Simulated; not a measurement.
# P4Ni4Y2, PBEsol: a self-consistent calculation at fixed positions

Program: an electronic-structure code (development build), plane waves with its own PAW datasets. The cell is strained, with displaced atoms. It was generated, and needn't be a real material.

## Input

Lengths are in Å, energies in eV and positions fractional. Keys for the starting density, mixing and convergence are left out.

```yaml
crystal:
  lattice:
    - [-1.913459, 1.903071, 4.576802]
    - [3.8115, -0.058753, 0.01792]
    - [1.795953, 5.729712, -4.63387]
  atoms:
    - { symbol: P, position: [0.093909, 0.390903, 0.305863] }
    - { symbol: P, position: [0.577967, 0.418984, 0.787912] }
    - { symbol: P, position: [0.473573, 0.645242, 0.194779] }
    - { symbol: P, position: [0.93999, 0.577661, 0.660561] }
    - { symbol: Ni, position: [0.130796, 0.242233, 0.626935] }
    - { symbol: Ni, position: [0.636257, 0.295995, 0.12291] }
    - { symbol: Ni, position: [0.361182, 0.657404, 0.893414] }
    - { symbol: Ni, position: [0.889358, 0.764819, 0.373714] }
    - { symbol: "Y", position: [0.012763, 0.99343, 0.98151] }
    - { symbol: "Y", position: [0.513822, 0.998834, 0.484664] }
kpoints:
  mp_grid: { grid: [4, 5, 3], shift: [0.0, 0.5, 0.5] }
magnetization:
  spin_polarized: false
scf:
  occupations: { method: methfessel_paxton, width: 0.1869 }
hamiltonian:
  pseudopotentials: { kind: paw }
  xc: pbesol
basis:
  ecutwfc: 420
```

## Result

- Free energy: -33779.8181 eV per cell, -3377.9818 eV per atom (its zero depends on the PAW datasets)
- Energy extrapolated to zero smearing: -33779.8195 eV per cell
- Valence electrons: 114
- k-points at the start of the run: 31
- Spin: not polarised

Electrons near each atom are the smooth valence density's integral over a sphere (radii in Å: P 1.39, Ni 1.38, Y 1.40). The spheres may overlap, only waves up to 11 Å⁻¹ are summed, and the values aren't ionic charges.

| Atom | Electrons |
|---|---|
| P 1 | 5.10 |
| P 2 | 5.16 |
| P 3 | 5.60 |
| P 4 | 5.58 |
| Ni 5 | 18.53 |
| Ni 6 | 18.37 |
| Ni 7 | 18.38 |
| Ni 8 | 18.56 |
| Y 9 | 9.08 |
| Y 10 | 9.14 |

Long-wave Fourier components of the smooth valence density, as its integral over the cell times exp(-iG·r), in electrons:

| h k l | d, Å | Re | Im |
|---|---|---|---|
| 0 0 1 | 7.085 | 0.44 | -1.32 |
| 1 0 0 | 4.746 | 2.01 | -1.19 |
| 1 0 -1 | 4.599 | -47.3 | -2.98 |
| 0 0 2 | 3.542 | 8.63 | 1.26 |
| 0 1 0 | 3.531 | -5.15 | -1.22 |
| 1 -1 -1 | 3.509 | 13.8 | -2.50 |
| 1 0 1 | 3.506 | 5.84 | 0.58 |
| 1 -1 0 | 3.383 | 9.52 | 1.16 |
| 1 0 -2 | 3.334 | -4.37 | -3.87 |
| 0 1 1 | 3.313 | -5.97 | -3.01 |
| 0 1 -1 | 3.027 | -13.2 | 2.77 |
| 1 -1 -2 | 2.950 | 4.19 | -1.63 |
| 1 -1 1 | 2.738 | -34.4 | 5.58 |
| 0 1 2 | 2.655 | -36.4 | 2.28 |

This state isn't known to be the ground state.
